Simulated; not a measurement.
# TmPd2Si2, PBE: a self-consistent calculation at fixed positions

Program: an electronic-structure code (development build), plane waves with its own PAW datasets. The cell matches entry 1538946 of the Crystallography Open Database, at 1.003 times its volume per atom.

## Input

Lengths are in Å, energies in eV and positions fractional. Keys for the starting density, mixing and convergence are left out.

```yaml
crystal:
  lattice:
    - [0.0, 4.102248, 0.0]
    - [4.102248, 0.0, 0.0]
    - [2.051124, 2.051124, -4.946122]
  atoms:
    - { symbol: Tm, position: [0.0, 0.0, 0.0] }
    - { symbol: Pd, position: [0.75, 0.25, 0.5] }
    - { symbol: Pd, position: [0.25, 0.75, 0.5] }
    - { symbol: Si, position: [0.375, 0.375, 0.25] }
    - { symbol: Si, position: [0.625, 0.625, 0.75] }
kpoints:
  mp_grid: { grid: [5, 5, 4], shift: [0.5, 0.5, 0.0] }
magnetization:
  spin_polarized: false
scf:
  occupations: { method: fermi_dirac }
  lower_state_search: "off"
hamiltonian:
  pseudopotentials: { kind: paw }
  xc: pbe
basis:
  ecutwfc: 420
```

## Result

- Free energy: -28132.8656 eV per cell, -5626.5731 eV per atom (its zero depends on the PAW datasets)
- Energy extrapolated to zero smearing: -28132.6445 eV per cell
- Valence electrons: 67
- k-points at the start of the run: 33
- Spin: not polarised

Electrons near each atom are the smooth valence density's integral over a sphere (radii in Å: Tm 1.40, Pd 1.40, Si 1.40). The spheres may overlap, only waves up to 11 Å⁻¹ are summed, and the values aren't ionic charges.

| Atom | Electrons |
|---|---|
| Tm 1 | 20.85 |
| Pd 2 | 17.70 |
| Pd 3 | 17.70 |
| Si 4 | 3.82 |
| Si 5 | 3.82 |

Long-wave Fourier components of the smooth valence density, as its integral over the cell times exp(-iG·r), in electrons:

| h k l | d, Å | Re | Im |
|---|---|---|---|
| 0 0 1 | 4.946 | -10.8 | 0.00 |
| 0 1 0 | 3.789 | 15.2 | 0.00 |
| 0 1 1 | 3.789 | 15.2 | 0.00 |
| 1 0 0 | 3.789 | 15.2 | 0.00 |
| 1 0 1 | 3.789 | 15.2 | 0.00 |
| 1 1 1 | 2.901 | -5.30 | 0.00 |
| 1 -1 0 | 2.901 | -5.29 | 0.00 |
| 0 1 2 | 2.570 | 15.1 | 0.00 |
| 0 1 -1 | 2.570 | 15.1 | 0.00 |
| 1 0 2 | 2.570 | 15.1 | 0.00 |
| 1 0 -1 | 2.570 | 15.1 | 0.00 |
| 1 1 0 | 2.502 | 33.7 | 0.00 |
| 1 1 2 | 2.502 | 33.7 | 0.00 |
| 1 -1 1 | 2.502 | 33.7 | 0.00 |

This state isn't known to be the ground state.
